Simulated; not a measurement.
# Li2CuO2, a composed functional: a self-consistent calculation at fixed positions

Program: an electronic-structure code (development build), plane waves with its own PAW datasets. The cell matches entry 1006073 of the Crystallography Open Database, at 0.991 times its volume per atom.

## Input

Lengths are in Å, energies in eV and positions fractional. Keys for the starting density, mixing and convergence are left out.

```yaml
crystal:
  lattice:
    - [0.0, 2.854264, 0.0]
    - [3.650654, 0.0, 0.0]
    - [1.825327, 1.427132, -4.682353]
  atoms:
    - { symbol: Li, position: [0.2869, 0.7869, 0.4262], spin: 0.0 }
    - { symbol: Li, position: [0.7131, 0.2131, 0.5738], spin: 0.0 }
    - { symbol: Cu, position: [0.0, 0.5, 0.0], spin: 1.0 }
    - { symbol: O, position: [0.3578, 0.3578, 0.2844], spin: 0.0 }
    - { symbol: O, position: [0.6422, 0.6422, 0.7156], spin: 0.0 }
kpoints:
  mp_grid: { grid: [7, 5, 4], shift: [0, 0, 0] }
magnetization:
  spin_polarized: true
scf:
  occupations: { method: fermi_dirac }
hamiltonian:
  pseudopotentials: { kind: paw }
  xc:
    exchange: pbe
    correlation: pbe
    exx: { coeff: 0.389, omega: 0.246 }
basis:
  ecutwfc: 420
```

## Result

- Free energy: -8170.1802 eV per cell, -1634.0360 eV per atom (its zero depends on the PAW datasets)
- Energy extrapolated to zero smearing: -8170.1802 eV per cell
- Valence electrons: 37
- k-points at the start of the run: 71
- Spin: collinear
- Total spin moment of the cell: about 1.0 μB

Electrons near each atom are the smooth valence density's integral over a sphere (radii in Å: Li 1.40, Cu 1.40, O 0.95). The spheres may overlap, only waves up to 11 Å⁻¹ are summed, and the values aren't ionic charges. The spin moments are the program's own, from other spheres that don't overlap.

| Atom | Electrons | Spin moment, μB |
|---|---|---|
| Li 1 | 3.89 | 0.00 |
| Li 2 | 3.89 | 0.00 |
| Cu 3 | 19.02 | 0.77 |
| O 4 | 5.78 | 0.13 |
| O 5 | 5.78 | 0.13 |

Long-wave Fourier components of the smooth valence density, as its integral over the cell times exp(-iG·r), in electrons:

| h k l | d, Å | Re | Im |
|---|---|---|---|
| 0 0 1 | 4.682 | 10.1 | 0.00 |
| 0 1 0 | 3.401 | -20.5 | 0.00 |
| 0 1 1 | 3.401 | -20.5 | 0.00 |
| 1 0 0 | 2.730 | 7.58 | 0.00 |
| 1 0 1 | 2.730 | 7.58 | 0.00 |
| 0 1 2 | 2.373 | -8.15 | 0.00 |
| 0 1 -1 | 2.373 | -8.15 | 0.00 |
| 0 0 2 | 2.341 | 8.01 | 0.00 |
| 1 1 1 | 2.249 | -8.57 | 0.00 |
| 1 -1 0 | 2.249 | -8.57 | 0.00 |
| 1 0 2 | 2.106 | 19.8 | 0.00 |
| 1 0 -1 | 2.106 | 19.8 | 0.00 |
| 1 1 0 | 2.027 | -10.2 | 0.00 |
| 1 1 2 | 2.027 | -10.2 | 0.00 |

This state isn't known to be the ground state.
